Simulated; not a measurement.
# As4Cs2, LDA: a self-consistent calculation at fixed positions

Program: an electronic-structure code (development build), plane waves with its own PAW datasets. The cell is a known structure type with other elements put in, at an estimated volume. It was generated, and needn't be a real material.

## Input

Lengths are in Å, energies in eV and positions fractional. Keys for the starting density, mixing and convergence are left out.

```yaml
crystal:
  lattice:
    - [4.437775, 0.0, 0.0]
    - [0.0, 4.437775, 0.0]
    - [0.0, 0.0, 9.089163]
  atoms:
    - { symbol: As, position: [0.0, 0.5, 0.33] }
    - { symbol: As, position: [0.5, 0.0, 0.67] }
    - { symbol: As, position: [0.0, 0.0, 0.0] }
    - { symbol: As, position: [0.5, 0.5, 0.0] }
    - { symbol: Cs, position: [0.0, 0.5, 0.735] }
    - { symbol: Cs, position: [0.5, 0.0, 0.265] }
kpoints:
  mp_grid: { grid: [4, 4, 2], shift: [0.0, 0.0, 0.5] }
magnetization:
  spin_polarized: false
scf:
  occupations: { method: fermi_dirac, width: 0.056 }
  lower_state_search: "off"
hamiltonian:
  pseudopotentials: { kind: paw }
  xc: lda
basis:
  ecutwfc: 420
```

## Result

- Free energy: -30099.1802 eV per cell, -5016.5300 eV per atom (its zero depends on the PAW datasets)
- Energy extrapolated to zero smearing: -30099.1137 eV per cell
- Valence electrons: 78
- k-points at the start of the run: 6
- Spin: not polarised

Electrons near each atom are the smooth valence density's integral over a sphere (radii in Å: As 1.40, Cs 1.40). The spheres may overlap, only waves up to 11 Å⁻¹ are summed, and the values aren't ionic charges.

| Atom | Electrons |
|---|---|
| As 1 | 13.67 |
| As 2 | 13.67 |
| As 3 | 13.66 |
| As 4 | 13.66 |
| Cs 5 | 6.77 |
| Cs 6 | 6.77 |

Long-wave Fourier components of the smooth valence density, as its integral over the cell times exp(-iG·r), in electrons:

| h k l | d, Å | Re | Im |
|---|---|---|---|
| 0 0 1 | 9.089 | 13.3 | 0.00 |
| 0 0 2 | 4.545 | 0.77 | 0.00 |
| 0 1 1 | 3.988 | 0.00 | 11.2 |
| 0 1 -1 | 3.988 | 0.00 | -11.2 |
| 1 0 1 | 3.988 | 0.00 | -11.2 |
| 1 0 -1 | 3.988 | 0.00 | 11.2 |
| 0 1 2 | 3.175 | 0.00 | -16.2 |
| 0 1 -2 | 3.175 | 0.00 | 16.2 |
| 1 0 2 | 3.175 | 0.00 | 16.2 |
| 1 0 -2 | 3.175 | 0.00 | -16.2 |
| 1 1 0 | 3.138 | -6.44 | 0.00 |
| 1 -1 0 | 3.138 | -6.44 | 0.00 |
| 0 0 3 | 3.030 | 41.8 | 0.00 |
| 1 1 1 | 2.966 | 29.9 | 0.00 |

This state isn't known to be the ground state.
